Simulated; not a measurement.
# Ta2O5, PBE: a self-consistent calculation at fixed positions

Program: an electronic-structure code (development build), plane waves with its own PAW datasets. The cell matches entry 2102124 of the Crystallography Open Database, at 1.000 times its volume per atom.

## Input

Lengths are in Å, energies in eV and positions fractional. Keys for the starting density, mixing and convergence are left out.

```yaml
crystal:
  lattice:
    - [2.6126, 2.34955, 0.0]
    - [2.6126, -2.34955, 0.0]
    - [1.82822, 0.0, -5.56057]
  atoms:
    - { symbol: Ta, position: [0.2172, 0.2172, 0.7304] }
    - { symbol: Ta, position: [0.7828, 0.7828, 0.2696] }
    - { symbol: O, position: [0.353, 0.025, 0.066] }
    - { symbol: O, position: [0.975, 0.647, 0.934] }
    - { symbol: O, position: [0.771, 0.409, 0.677] }
    - { symbol: O, position: [0.591, 0.229, 0.323] }
    - { symbol: O, position: [0.201, 0.799, 0.5] }
kpoints:
  mp_grid: { grid: [5, 5, 3], shift: [0.5, 0.5, 0.0] }
magnetization:
  spin_polarized: false
scf:
  occupations: { method: gaussian, width: 0.0527 }
  lower_state_search: "off"
hamiltonian:
  pseudopotentials: { kind: paw }
  xc: pbe
basis:
  ecutwfc: 420
```

## Result

- Free energy: -22702.4734 eV per cell, -3243.2105 eV per atom (its zero depends on the PAW datasets)
- Energy extrapolated to zero smearing: -22702.4734 eV per cell
- Valence electrons: 56
- k-points at the start of the run: 24
- Spin: not polarised

Electrons near each atom are the smooth valence density's integral over a sphere (radii in Å: Ta 1.40, O 0.95). The spheres may overlap, only waves up to 11 Å⁻¹ are summed, and the values aren't ionic charges.

| Atom | Electrons |
|---|---|
| Ta 1 | 12.03 |
| Ta 2 | 12.03 |
| O 3 | 5.76 |
| O 4 | 5.76 |
| O 5 | 6.01 |
| O 6 | 6.01 |
| O 7 | 5.81 |

Long-wave Fourier components of the smooth valence density, as its integral over the cell times exp(-iG·r), in electrons:

| h k l | d, Å | Re | Im |
|---|---|---|---|
| 0 0 1 | 5.561 | -2.67 | 0.00 |
| 0 1 0 | 3.413 | 2.89 | 0.32 |
| 1 0 0 | 3.413 | 2.89 | -0.32 |
| 0 1 1 | 3.235 | 11.1 | -5.64 |
| 1 0 1 | 3.235 | 11.1 | 5.64 |
| 0 0 2 | 2.780 | -6.49 | 0.00 |
| 0 1 -1 | 2.665 | -6.41 | 7.69 |
| 1 0 -1 | 2.665 | -6.41 | -7.69 |
| 1 1 1 | 2.587 | -1.24 | 0.00 |
| 1 1 0 | 2.482 | -7.55 | 0.00 |
| 0 1 2 | 2.425 | -1.94 | 7.56 |
| 1 0 2 | 2.425 | -1.94 | -7.56 |
| 1 -1 0 | 2.350 | -2.00 | -14.3 |
| 1 1 2 | 2.229 | -3.59 | 0.00 |

This state isn't known to be the ground state.
